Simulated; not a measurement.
# NiSnTi, PBE: a self-consistent calculation at fixed positions

Program: an electronic-structure code (development build), plane waves with its own PAW datasets. The cell is strained, with displaced atoms. It was generated, and needn't be a real material.

## Input

Lengths are in Å, energies in eV and positions fractional. Keys for the starting density, mixing and convergence are left out.

```yaml
crystal:
  lattice:
    - [0.009773, 2.950404, 3.028001]
    - [2.977409, -0.023313, 3.061087]
    - [2.939286, 2.945367, 0.01481]
  atoms:
    - { symbol: Ni, position: [0.516447, 0.499711, 0.473133], spin: 2, spin_axis: [0.21254, -0.31287, -0.92571] }
    - { symbol: Sn, position: [0.257611, 0.238943, 0.245626] }
    - { symbol: Ti, position: [0.990311, 0.997141, 0.999274], spin: 1, spin_axis: [-0.62545, -0.26343, 0.73445] }
kpoints:
  mp_grid: { grid: [5, 5, 5], shift: [0.5, 0.0, 0.0] }
magnetization:
  noncollinear: true
  spin_orbit: false
scf:
  occupations: { method: fermi_dirac }
hamiltonian:
  pseudopotentials: { kind: paw }
  xc: pbe
basis:
  ecutwfc: 420
```

## Result

- Free energy: -14363.0412 eV per cell, -4787.6804 eV per atom (its zero depends on the PAW datasets)
- Energy extrapolated to zero smearing: -14363.0084 eV per cell
- Valence electrons: 44
- k-points at the start of the run: 63
- Spin: spinor wavefunctions, with every site's spin moment under 0.01 μB

Electrons near each atom are the smooth valence density's integral over a sphere (radii in Å: Ni 1.38, Sn 1.40, Ti 1.40). The spheres may overlap, only waves up to 11 Å⁻¹ are summed, and the values aren't ionic charges.

| Atom | Electrons |
|---|---|
| Ni 1 | 17.71 |
| Sn 2 | 12.86 |
| Ti 3 | 10.96 |

Long-wave Fourier components of the smooth valence density, as the integral over the cell of the density times exp(-iG·r), in electrons:

| h k l | d, Å | Re | Im |
|---|---|---|---|
| 0 1 0 | 3.480 | -5.82 | -9.03 |
| 1 1 1 | 3.444 | -6.90 | 8.78 |
| 1 0 0 | 3.430 | -6.84 | -7.06 |
| 0 0 1 | 3.421 | -6.00 | -11.5 |
| 1 1 0 | 3.037 | 12.7 | -0.99 |
| 1 0 1 | 2.959 | 12.6 | 1.53 |
| 0 1 1 | 2.953 | 12.4 | 1.67 |
| 1 2 1 | 2.134 | 21.8 | 1.96 |
| 0 1 -1 | 2.126 | 21.7 | -1.52 |
| 2 1 1 | 2.113 | 21.6 | 0.35 |
| 1 0 -1 | 2.100 | 21.1 | -3.05 |
| 1 -1 0 | 2.100 | 21.4 | -1.58 |
| 1 1 2 | 2.080 | 21.0 | 3.39 |
| 1 2 0 | 1.835 | -5.73 | 5.88 |

This state isn't known to be the ground state.
